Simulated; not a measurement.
# Cu4Rb4O4, PBE +U: a self-consistent calculation at fixed positions

Program: an electronic-structure code (development build), plane waves with its own PAW datasets. The cell matches entry 1536955 of the Crystallography Open Database, at 0.964 times its volume per atom.

## Input

Lengths are in Å, energies in eV and positions fractional. Keys for the starting density, mixing and convergence are left out.

```yaml
crystal:
  lattice:
    - [-4.71277564, 4.71277564, 2.8708366]
    - [4.71277564, -4.71277564, 2.8708366]
    - [4.71277564, 4.71277564, -2.8708366]
  atoms:
    - { symbol: Cu, position: [0.1354, 0.1354, 0.2708] }
    - { symbol: Cu, position: [0.1354, 0.8646, 0.0] }
    - { symbol: Cu, position: [0.8646, 0.8646, 0.7292] }
    - { symbol: Cu, position: [0.8646, 0.1354, 0.0] }
    - { symbol: Rb, position: [0.1923, 0.5, 0.6923] }
    - { symbol: Rb, position: [0.5, 0.8077, 0.3077] }
    - { symbol: Rb, position: [0.8077, 0.5, 0.3077] }
    - { symbol: Rb, position: [0.5, 0.1923, 0.6923] }
    - { symbol: O, position: [0.0, 0.2697, 0.2697] }
    - { symbol: O, position: [0.2697, 0.0, 0.2697] }
    - { symbol: O, position: [0.0, 0.7303, 0.7303] }
    - { symbol: O, position: [0.7303, 0.0, 0.7303] }
kpoints:
  mp_grid: { grid: [4, 4, 3], shift: [0.5, 0.5, 0.5] }
magnetization:
  spin_polarized: true
scf:
  occupations: { method: fermi_dirac }
hamiltonian:
  pseudopotentials: { kind: paw }
  xc: pbe
  hubbard:
    projectors: all-electron-ortho-atomic
    sites: [{ species: Cu, l: d, u_eff: 2.08 }]
basis:
  ecutwfc: 420
```

## Result

- Free energy: -41839.8686 eV per cell, -3486.6557 eV per atom (its zero depends on the PAW datasets)
- Energy extrapolated to zero smearing: -41839.8685 eV per cell
- Valence electrons: 136
- k-points at the start of the run: 16
- Spin: collinear, with every site's spin moment under 0.01 μB

Electrons near each atom are the smooth valence density's integral over a sphere (radii in Å: Cu 1.40, Rb 1.40, O 0.95). The spheres may overlap, only waves up to 11 Å⁻¹ are summed, and the values aren't ionic charges.

| Atom | Electrons |
|---|---|
| Cu 1 | 19.36 |
| Cu 2 | 19.36 |
| Cu 3 | 19.36 |
| Cu 4 | 19.36 |
| Rb 5 | 7.49 |
| Rb 6 | 7.49 |
| Rb 7 | 7.49 |
| Rb 8 | 7.49 |
| O 9 | 5.69 |
| O 10 | 5.69 |
| O 11 | 5.69 |
| O 12 | 5.69 |

Long-wave Fourier components of the smooth valence density, as the integral over the cell of the density times exp(-iG·r), in electrons:

| h k l | d, Å | Re | Im |
|---|---|---|---|
| 0 0 1 | 6.665 | 17.6 | 0.00 |
| 1 -1 0 | 6.665 | 17.6 | 0.00 |
| 0 1 0 | 4.904 | 46.3 | 0.00 |
| 0 1 -1 | 4.904 | 46.3 | 0.00 |
| 1 0 0 | 4.904 | 46.3 | 0.00 |
| 1 0 -1 | 4.904 | 46.3 | 0.00 |
| 1 -1 1 | 4.713 | -5.37 | 0.00 |
| 1 -1 -1 | 4.713 | -5.37 | 0.00 |
| 0 1 1 | 3.398 | -5.21 | 0.00 |
| 0 1 -2 | 3.398 | -5.21 | 0.00 |
| 1 0 1 | 3.398 | -5.21 | 0.00 |
| 1 0 -2 | 3.398 | -5.21 | 0.00 |
| 1 -2 0 | 3.398 | -5.21 | 0.00 |
| 1 -2 1 | 3.398 | -5.21 | 0.00 |

This state isn't known to be the ground state.
